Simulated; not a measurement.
# Ge2HgAu4, a composed functional: a self-consistent calculation at fixed positions

Program: an electronic-structure code (development build), plane waves with its own PAW datasets. The cell is a known structure type with other elements put in, at an estimated volume, with no exact symmetry. It was generated, and needn't be a real material.

## Input

Lengths are in Å, energies in eV and positions fractional. Keys for the starting density, mixing and convergence are left out.

```yaml
crystal:
  lattice:
    - [0.07663661, 5.33369754, 0.1231473]
    - [5.5777653, 0.07663661, -0.08468362]
    - [2.91187168, 2.58203962, -5.44576917]
  atoms:
    - { symbol: Ge, position: [0.740748, 0.244468, 0.507964] }
    - { symbol: Hg, position: [0.000694, 0.023187, 0.996304] }
    - { symbol: Au, position: [0.373931, 0.425942, 0.723978] }
    - { symbol: Au, position: [0.598631, 0.103155, 0.25632] }
    - { symbol: Au, position: [0.914185, 0.862904, 0.7384] }
    - { symbol: Au, position: [0.119512, 0.631794, 0.270757] }
    - { symbol: Ge, position: [0.510954, 0.49706, 0.00712] }
kpoints:
  mp_grid: { grid: [4, 4, 4], shift: [0.5, 0.0, 0.0] }
magnetization:
  spin_polarized: false
scf:
  occupations: { method: fermi_dirac }
  lower_state_search: "off"
hamiltonian:
  pseudopotentials: { kind: paw }
  xc: { exchange: r2scan, correlation: pbesol }
basis:
  ecutwfc: 500
```

## Result

- Free energy: -75163.8722 eV per cell, -10737.6960 eV per atom (its zero depends on the PAW datasets)
- Energy extrapolated to zero smearing: -75163.8346 eV per cell
- Valence electrons: 124
- k-points at the start of the run: 32
- Spin: not polarised

Electrons near each atom are the smooth valence density's integral over a sphere (radii in Å: Ge 1.40, Hg 1.40, Au 1.40). The spheres may overlap, only waves up to 11 Å⁻¹ are summed, and the values aren't ionic charges.

| Atom | Electrons |
|---|---|
| Ge 1 | 13.11 |
| Hg 2 | 19.13 |
| Au 3 | 17.98 |
| Au 4 | 18.13 |
| Au 5 | 18.00 |
| Au 6 | 18.00 |
| Ge 7 | 13.27 |

Long-wave Fourier components of the smooth valence density, as its integral over the cell times exp(-iG·r), in electrons:

| h k l | d, Å | Re | Im |
|---|---|---|---|
| 0 0 1 | 5.459 | 10.5 | 0.36 |
| 0 1 1 | 5.029 | 4.26 | 3.73 |
| 0 1 0 | 4.902 | 2.95 | -7.53 |
| 1 0 0 | 4.878 | 5.12 | 7.86 |
| 1 0 1 | 4.703 | 5.95 | -4.01 |
| 1 1 1 | 3.909 | 14.4 | 1.81 |
| 1 -1 0 | 3.797 | 13.1 | -0.55 |
| 1 -1 -1 | 3.200 | 33.6 | -46.2 |
| 1 1 0 | 3.196 | 35.1 | 46.6 |
| 1 1 2 | 3.160 | 32.0 | -51.0 |
| 0 1 2 | 3.092 | 1.01 | -14.5 |
| 1 0 -1 | 3.072 | 2.83 | -11.0 |
| 1 -1 1 | 3.040 | 29.8 | 46.2 |
| 0 1 -1 | 3.004 | 5.98 | 10.3 |

This state isn't known to be the ground state.
